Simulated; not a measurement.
# Hg6Y2, r2SCAN: a self-consistent calculation at fixed positions

Program: an electronic-structure code (development build), plane waves with its own PAW datasets. The cell is a known structure type with other elements put in, at an estimated volume. It was generated, and needn't be a real material.

## Input

Lengths are in Å, energies in eV and positions fractional. Keys for the starting density, mixing and convergence are left out.

```yaml
crystal:
  lattice:
    - [3.611425, 5.56992, 0.0]
    - [3.611425, -5.56992, 0.0]
    - [0.0, 0.0, -4.959813]
  atoms:
    - { symbol: Hg, position: [0.8249, 0.1751, 0.75] }
    - { symbol: Hg, position: [0.1751, 0.8249, 0.25] }
    - { symbol: "Y", position: [0.3679, 0.6321, 0.75] }
    - { symbol: "Y", position: [0.6321, 0.3679, 0.25] }
    - { symbol: Hg, position: [0.3079, 0.1179, 0.75] }
    - { symbol: Hg, position: [0.6921, 0.8821, 0.25] }
    - { symbol: Hg, position: [0.1179, 0.3079, 0.25] }
    - { symbol: Hg, position: [0.8821, 0.6921, 0.75] }
kpoints:
  mp_grid: { grid: [3, 3, 4], shift: [0.5, 0.5, 0.0] }
magnetization:
  spin_polarized: false
scf:
  occupations: { method: fermi_dirac }
  lower_state_search: "off"
hamiltonian:
  pseudopotentials: { kind: paw }
  xc: r2scan
basis:
  ecutwfc: 500
```

## Result

- Free energy: -90689.6763 eV per cell, -11336.2095 eV per atom (its zero depends on the PAW datasets)
- Energy extrapolated to zero smearing: -90689.6240 eV per cell
- Valence electrons: 142
- k-points at the start of the run: 12
- Spin: not polarised

Electrons near each atom are the smooth valence density's integral over a sphere (radii in Å: Hg 1.40, Y 1.40). The spheres may overlap, only waves up to 11 Å⁻¹ are summed, and the values aren't ionic charges.

| Atom | Electrons |
|---|---|
| Hg 1 | 18.60 |
| Hg 2 | 18.60 |
| Y 3 | 8.69 |
| Y 4 | 8.69 |
| Hg 5 | 18.63 |
| Hg 6 | 18.63 |
| Hg 7 | 18.63 |
| Hg 8 | 18.63 |

Long-wave Fourier components of the smooth valence density, as the integral over the cell of the density times exp(-iG·r), in electrons:

| h k l | d, Å | Re | Im |
|---|---|---|---|
| 0 1 0 | 6.060 | 17.6 | 0.00 |
| 1 0 0 | 6.060 | 17.6 | 0.00 |
| 1 -1 0 | 5.570 | 3.62 | 0.00 |
| 0 1 1 | 3.838 | 9.12 | 0.00 |
| 0 1 -1 | 3.838 | -9.12 | 0.00 |
| 1 0 1 | 3.838 | -9.12 | 0.00 |
| 1 0 -1 | 3.838 | 9.12 | 0.00 |
| 1 -1 1 | 3.704 | 18.0 | 0.00 |
| 1 -1 -1 | 3.704 | -18.0 | 0.00 |
| 1 1 0 | 3.611 | -10.2 | 0.00 |
| 2 -1 0 | 3.302 | -20.4 | 0.00 |
| 1 -2 0 | 3.302 | -20.4 | 0.00 |
| 0 2 0 | 3.030 | -32.5 | 0.00 |
| 2 0 0 | 3.030 | -32.5 | 0.00 |

This state isn't known to be the ground state.
